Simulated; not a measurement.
# F3WCu4O4H4, PBE +U: a self-consistent calculation at fixed positions

Program: an electronic-structure code (development build), plane waves with its own PAW datasets. The cell is a crystal's, with a point defect. It was generated, and needn't be a real material.

## Input

Lengths are in Å, energies in eV and positions fractional. Keys for the starting density, mixing and convergence are left out.

```yaml
crystal:
  lattice:
    - [5.386279, 0.029072, -0.008864]
    - [0.034968, 6.267182, -0.170811]
    - [-2.013989, -0.136045, 4.732926]
  atoms:
    - { symbol: F, position: [0.37102, 0.378021, 0.739337] }
    - { symbol: F, position: [0.129251, 0.882412, 0.263759] }
    - { symbol: F, position: [0.631435, 0.618619, 0.262749] }
    - { symbol: W, position: [0.871277, 0.114353, 0.738957], spin: -1.0 }
    - { symbol: Cu, position: [0.259211, 0.119167, 0.989517], spin: 1.0 }
    - { symbol: Cu, position: [0.24481, 0.619481, 0.012943], spin: 1.0 }
    - { symbol: Cu, position: [0.741623, 0.876245, 0.007455], spin: 1.0 }
    - { symbol: Cu, position: [0.756558, 0.381594, 0.984491], spin: 1.0 }
    - { symbol: O, position: [0.158942, 0.365354, 0.178689] }
    - { symbol: O, position: [0.342928, 0.859545, 0.82511] }
    - { symbol: O, position: [0.835267, 0.63438, 0.819208] }
    - { symbol: O, position: [0.664174, 0.13963, 0.173306] }
    - { symbol: H, position: [0.208225, 0.374926, 0.384472] }
    - { symbol: H, position: [0.290841, 0.874715, 0.613278] }
    - { symbol: H, position: [0.787404, 0.628278, 0.610848] }
    - { symbol: H, position: [0.708013, 0.128545, 0.382637] }
kpoints:
  mp_grid: { grid: [4, 3, 4], shift: [0.0, 0.5, 0.5] }
magnetization:
  spin_polarized: true
scf:
  occupations: { method: cold, width: 0.1287 }
  lower_state_search: "off"
hamiltonian:
  pseudopotentials: { kind: paw }
  xc: pbe
  hubbard:
    projectors: all-electron-ortho-atomic
    sites: [{ species: Cu, l: d, u_eff: 3.71 }]
basis:
  ecutwfc: 420
```

## Result

- Free energy: -41627.3839 eV per cell, -2601.7115 eV per atom (its zero depends on the PAW datasets)
- Energy extrapolated to zero smearing: -41627.3808 eV per cell
- Valence electrons: 139
- k-points at the start of the run: 24
- Spin: collinear
- Total spin moment of the cell: about -2.9 μB

Electrons near each atom are the smooth valence density's integral over a sphere (radii in Å: F 0.96, W 1.40, Cu 1.40, O 0.95, H 0.66). The spheres may overlap, only waves up to 11 Å⁻¹ are summed, and the values aren't ionic charges. The spin moments are the program's own, from other spheres that don't overlap.

| Atom | Electrons | Spin moment, μB |
|---|---|---|
| F 1 | 6.69 | -0.04 |
| F 2 | 6.70 | -0.02 |
| F 3 | 6.69 | 0.04 |
| W 4 | 12.89 | -0.88 |
| Cu 5 | 19.77 | -0.15 |
| Cu 6 | 18.79 | 0.56 |
| Cu 7 | 19.36 | 0.00 |
| Cu 8 | 19.29 | -0.07 |
| O 9 | 5.87 | 0.00 |
| O 10 | 5.83 | 0.02 |
| O 11 | 5.85 | 0.03 |
| O 12 | 5.83 | -0.04 |
| H 13 | 1.01 | 0.00 |
| H 14 | 0.92 | 0.00 |
| H 15 | 0.98 | 0.00 |
| H 16 | 1.08 | -0.02 |

Long-wave Fourier components of the smooth valence density, as its integral over the cell times exp(-iG·r), in electrons:

| h k l | d, Å | Re | Im |
|---|---|---|---|
| 0 1 0 | 6.260 | 3.44 | -2.91 |
| 1 0 0 | 4.952 | 2.37 | 3.47 |
| 0 0 1 | 4.724 | 72.0 | 4.74 |
| 1 0 -1 | 4.386 | 3.05 | -2.21 |
| 1 -1 0 | 3.905 | 3.37 | 3.03 |
| 0 1 -1 | 3.872 | -6.99 | -2.29 |
| 1 1 0 | 3.864 | 5.61 | -0.34 |
| 0 1 1 | 3.677 | 6.21 | 2.62 |
| 1 1 -1 | 3.662 | -7.18 | -2.99 |
| 1 -1 -1 | 3.526 | -4.13 | -0.53 |
| 0 2 0 | 3.130 | 2.92 | -2.02 |
| 1 0 1 | 2.897 | -2.88 | 0.91 |
| 0 2 -1 | 2.676 | 1.48 | -0.03 |
| 1 -1 1 | 2.669 | -5.12 | 0.36 |

This state isn't known to be the ground state.
